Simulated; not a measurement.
# Eu2Ge2Cs2S8, r2SCAN: a self-consistent calculation at fixed positions

Program: an electronic-structure code (development build), plane waves with its own PAW datasets. The cell is a known structure type with other elements put in, then strained and with its atoms displaced. It was generated, and needn't be a real material.

## Input

Lengths are in Å, energies in eV and positions fractional. Keys for the starting density, mixing and convergence are left out.

```yaml
crystal:
  lattice:
    - [6.420312, 0.021377, 0.009882]
    - [0.021834, 6.766995, 0.001493]
    - [-2.581234, -0.006797, 8.60559]
  atoms:
    - { symbol: Eu, position: [0.261121, 0.960227, 0.943253] }
    - { symbol: Eu, position: [0.726163, 0.458741, 0.051733] }
    - { symbol: Ge, position: [0.722181, 0.998105, 0.825303] }
    - { symbol: Ge, position: [0.268013, 0.50033, 0.186251] }
    - { symbol: Cs, position: [0.251321, 0.996345, 0.445359] }
    - { symbol: Cs, position: [0.778644, 0.489063, 0.56817] }
    - { symbol: S, position: [0.469794, 0.237334, 0.778631] }
    - { symbol: S, position: [0.519907, 0.738232, 0.232682] }
    - { symbol: S, position: [0.484503, 0.238751, 0.201613] }
    - { symbol: S, position: [0.517914, 0.740563, 0.78373] }
    - { symbol: S, position: [0.916237, 0.996392, 0.659772] }
    - { symbol: S, position: [0.096527, 0.486871, 0.346628] }
    - { symbol: S, position: [0.061132, 0.563282, 0.92] }
    - { symbol: S, position: [0.929143, 0.073272, 0.071216] }
kpoints:
  mp_grid: { grid: [3, 3, 2], shift: [0.5, 0.5, 0.0] }
magnetization:
  spin_polarized: false
scf:
  occupations: { method: fermi_dirac, width: 0.0209 }
  lower_state_search: standard
hamiltonian:
  pseudopotentials: { kind: paw }
  xc: r2scan
basis:
  ecutwfc: 500
```

## Result

- Free energy: -44789.1209 eV per cell, -3199.2229 eV per atom (its zero depends on the PAW datasets)
- Energy extrapolated to zero smearing: -44789.1209 eV per cell
- Valence electrons: 128
- k-points at the start of the run: 10
- Spin: not polarised

Electrons near each atom are the smooth valence density's integral over a sphere (radii in Å: Eu 1.40, Ge 1.40, Cs 1.40, S 1.32). The spheres may overlap, only waves up to 11 Å⁻¹ are summed, and the values aren't ionic charges.

| Atom | Electrons |
|---|---|
| Eu 1 | 14.57 |
| Eu 2 | 14.57 |
| Ge 3 | 13.47 |
| Ge 4 | 13.49 |
| Cs 5 | 6.71 |
| Cs 6 | 6.71 |
| S 7 | 5.39 |
| S 8 | 5.36 |
| S 9 | 5.41 |
| S 10 | 5.44 |
| S 11 | 5.38 |
| S 12 | 5.50 |
| S 13 | 5.31 |
| S 14 | 5.36 |

Long-wave Fourier components of the smooth valence density, as its integral over the cell times exp(-iG·r), in electrons:

| h k l | d, Å | Re | Im |
|---|---|---|---|
| 0 0 1 | 8.610 | 34.0 | 1.13 |
| 0 1 0 | 6.767 | 0.03 | -0.88 |
| 1 0 0 | 6.152 | -7.81 | -0.64 |
| 1 0 -1 | 5.860 | 13.7 | 0.73 |
| 0 1 1 | 5.321 | -3.44 | 29.3 |
| 0 1 -1 | 5.319 | 4.78 | -30.7 |
| 1 1 0 | 4.567 | 4.86 | -4.96 |
| 1 -1 0 | 4.538 | -6.44 | -4.42 |
| 1 1 -1 | 4.443 | 7.83 | -0.58 |
| 1 0 1 | 4.441 | -23.0 | 1.94 |
| 1 -1 -1 | 4.417 | -8.13 | -2.83 |
| 0 0 2 | 4.305 | -1.59 | 1.36 |
| 1 0 -2 | 4.124 | 4.99 | 1.82 |
| 1 1 1 | 3.721 | 6.75 | -4.58 |

This state isn't known to be the ground state.
